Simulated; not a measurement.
# Al4Y2La4, a composed functional: a self-consistent calculation at fixed positions

Program: an electronic-structure code (development build), plane waves with its own PAW datasets. The cell is a known structure type with other elements put in, then strained and with its atoms displaced. It was generated, and needn't be a real material.

## Input

Lengths are in Å, energies in eV and positions fractional. Keys for the starting density, mixing and convergence are left out.

```yaml
crystal:
  lattice:
    - [4.160984, -0.010297, 0.047671]
    - [-2.089409, 3.684901, -0.08172]
    - [0.19197, -0.269155, 16.8403]
  atoms:
    - { symbol: Al, position: [0.652268, 0.321042, 0.012122] }
    - { symbol: Al, position: [0.321178, 0.653299, 0.507636] }
    - { symbol: Al, position: [0.67414, 0.352265, 0.493784] }
    - { symbol: Al, position: [0.341036, 0.665993, 0.997765] }
    - { symbol: "Y", position: [0.340735, 0.674315, 0.252171] }
    - { symbol: "Y", position: [0.660957, 0.336296, 0.743316] }
    - { symbol: La, position: [0.977767, 0.995089, 0.119654] }
    - { symbol: La, position: [0.002627, 0.997026, 0.620327] }
    - { symbol: La, position: [0.010614, 0.975252, 0.38373] }
    - { symbol: La, position: [0.959929, 0.00626, 0.872171] }
kpoints:
  mp_grid: { grid: [3, 3, 1], shift: [0, 0, 0] }
magnetization:
  spin_polarized: false
scf:
  occupations: { method: methfessel_paxton, width: 0.0539 }
hamiltonian:
  pseudopotentials: { kind: paw }
  xc: { preset: r2scan0, exx: 0.366 }
basis:
  ecutwfc: 500
```

## Result

The hybrid ran on the mesh above. Its free energy and density were then corrected to a 5×5×1 mesh, by adding the change that an r2SCAN run showed between the two meshes.

- Free energy: -34935.8848 eV per cell, -3493.5885 eV per atom (its zero depends on the PAW datasets)
- Valence electrons: 78
- k-points at the start of the run: 5
- Spin: not polarised

Electrons near each atom are the smooth valence density's integral over a sphere (radii in Å: Al 1.40, Y 1.40, La 1.40). The spheres may overlap, only waves up to 11 Å⁻¹ are summed, and the values aren't ionic charges.

| Atom | Electrons |
|---|---|
| Al 1 | 2.43 |
| Al 2 | 2.47 |
| Al 3 | 2.48 |
| Al 4 | 2.41 |
| Y 5 | 8.84 |
| Y 6 | 8.91 |
| La 7 | 8.32 |
| La 8 | 8.33 |
| La 9 | 8.31 |
| La 10 | 8.24 |

Long-wave Fourier components of the smooth valence density, as its integral over the cell times exp(-iG·r), in electrons:

| h k l | d, Å | Re | Im |
|---|---|---|---|
| 0 0 1 | 16.831 | -1.10 | 0.43 |
| 0 0 2 | 8.415 | -7.54 | -0.94 |
| 0 0 3 | 5.610 | 0.18 | -1.50 |
| 0 0 4 | 4.208 | -5.38 | -0.27 |
| 0 1 0 | 3.678 | 12.8 | 1.07 |
| 1 -1 0 | 3.628 | 12.7 | 0.55 |
| 0 1 -1 | 3.618 | -11.1 | -0.55 |
| 1 0 0 | 3.615 | 11.9 | 1.57 |
| 1 -1 1 | 3.573 | 9.04 | 3.14 |
| 0 1 1 | 3.570 | 11.4 | -0.65 |
| 1 0 1 | 3.537 | -11.1 | 1.78 |
| 1 0 -1 | 3.531 | 10.1 | 1.29 |
| 1 -1 -1 | 3.521 | -9.30 | 2.03 |
| 0 1 -2 | 3.410 | 5.73 | -0.22 |

This state isn't known to be the ground state.
